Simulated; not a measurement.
# Mo2K2Rb3F12, a composed functional: a self-consistent calculation at fixed positions

Program: an electronic-structure code (development build), plane waves with its own PAW datasets. The cell is a crystal's, with a point defect. It was generated, and needn't be a real material.

## Input

Lengths are in Å, energies in eV and positions fractional. Keys for the starting density, mixing and convergence are left out.

```yaml
crystal:
  lattice:
    - [-4.526941, -0.150949, 4.568198]
    - [4.498529, 0.014976, 4.539786]
    - [0.165925, 8.955578, -0.135973]
  atoms:
    - { symbol: Mo, position: [0.987143, 0.993962, 0.997943] }
    - { symbol: Mo, position: [0.503205, 0.50169, 0.497453] }
    - { symbol: K, position: [0.013244, 0.009003, 0.516737] }
    - { symbol: K, position: [0.507655, 0.51684, 0.997663] }
    - { symbol: Rb, position: [0.02735, 0.487255, 0.233052] }
    - { symbol: Rb, position: [0.0051, 0.504398, 0.742542] }
    - { symbol: Rb, position: [0.460094, 0.988845, 0.226551] }
    - { symbol: F, position: [0.270094, 0.728084, 0.508286] }
    - { symbol: F, position: [0.74758, 0.206482, 0.989981] }
    - { symbol: F, position: [0.990562, 0.003972, 0.229117] }
    - { symbol: F, position: [0.494446, 0.503677, 0.727195] }
    - { symbol: F, position: [0.225643, 0.767599, 0.007105] }
    - { symbol: F, position: [0.745425, 0.27006, 0.492297] }
    - { symbol: F, position: [0.035839, 0.029673, 0.772687] }
    - { symbol: F, position: [0.527466, 0.499481, 0.260159] }
    - { symbol: F, position: [0.24574, 0.235726, 0.997689] }
    - { symbol: F, position: [0.719637, 0.742938, 0.520661] }
    - { symbol: F, position: [0.251283, 0.279905, 0.512607] }
    - { symbol: F, position: [0.794587, 0.760096, 0.005796] }
kpoints:
  mp_grid: { grid: [3, 3, 2], shift: [0.0, 0.5, 0.0] }
magnetization:
  spin_polarized: false
scf:
  occupations: { method: gaussian, width: 0.012 }
  lower_state_search: "off"
hamiltonian:
  pseudopotentials: { kind: paw }
  xc: { exchange: slater, correlation: lyp }
total_charge: -1
basis:
  ecutwfc: 420
```

## Result

- Free energy: -31358.5350 eV per cell, -1650.4492 eV per atom (its zero depends on the PAW datasets)
- Energy extrapolated to zero smearing: -31358.5280 eV per cell
- Valence electrons: 158
- k-points at the start of the run: 10
- Spin: not polarised

Electrons near each atom are the smooth valence density's integral over a sphere (radii in Å: Mo 1.40, K 1.40, Rb 1.40, F 0.96). The spheres may overlap, only waves up to 11 Å⁻¹ are summed, and the values aren't ionic charges.

| Atom | Electrons |
|---|---|
| Mo 1 | 12.78 |
| Mo 2 | 12.56 |
| K 3 | 8.01 |
| K 4 | 7.99 |
| Rb 5 | 7.41 |
| Rb 6 | 7.41 |
| Rb 7 | 7.42 |
| F 8 | 6.65 |
| F 9 | 6.65 |
| F 10 | 6.65 |
| F 11 | 6.65 |
| F 12 | 6.66 |
| F 13 | 6.63 |
| F 14 | 6.66 |
| F 15 | 6.64 |
| F 16 | 6.62 |
| F 17 | 6.63 |
| F 18 | 6.64 |
| F 19 | 6.69 |

Long-wave Fourier components of the smooth valence density, as its integral over the cell times exp(-iG·r), in electrons:

| h k l | d, Å | Re | Im |
|---|---|---|---|
| 0 0 1 | 8.948 | 2.17 | -5.42 |
| 1 0 0 | 6.426 | 7.75 | -2.86 |
| 0 1 0 | 6.391 | -6.99 | 0.01 |
| 1 0 -1 | 5.340 | 14.9 | -6.03 |
| 0 1 1 | 5.213 | 18.9 | -4.34 |
| 0 1 -1 | 5.188 | 17.5 | 7.00 |
| 1 0 1 | 5.106 | 16.1 | 7.62 |
| 1 1 0 | 4.552 | 41.2 | -2.69 |
| 1 -1 0 | 4.510 | 41.7 | 1.49 |
| 0 0 2 | 4.474 | 41.7 | -7.80 |
| 1 1 -1 | 4.107 | -1.08 | 0.58 |
| 1 -1 -1 | 4.088 | 0.34 | -10.4 |
| 1 1 1 | 4.009 | -0.88 | 9.30 |
| 1 -1 1 | 3.969 | -1.27 | 3.56 |

This state isn't known to be the ground state.
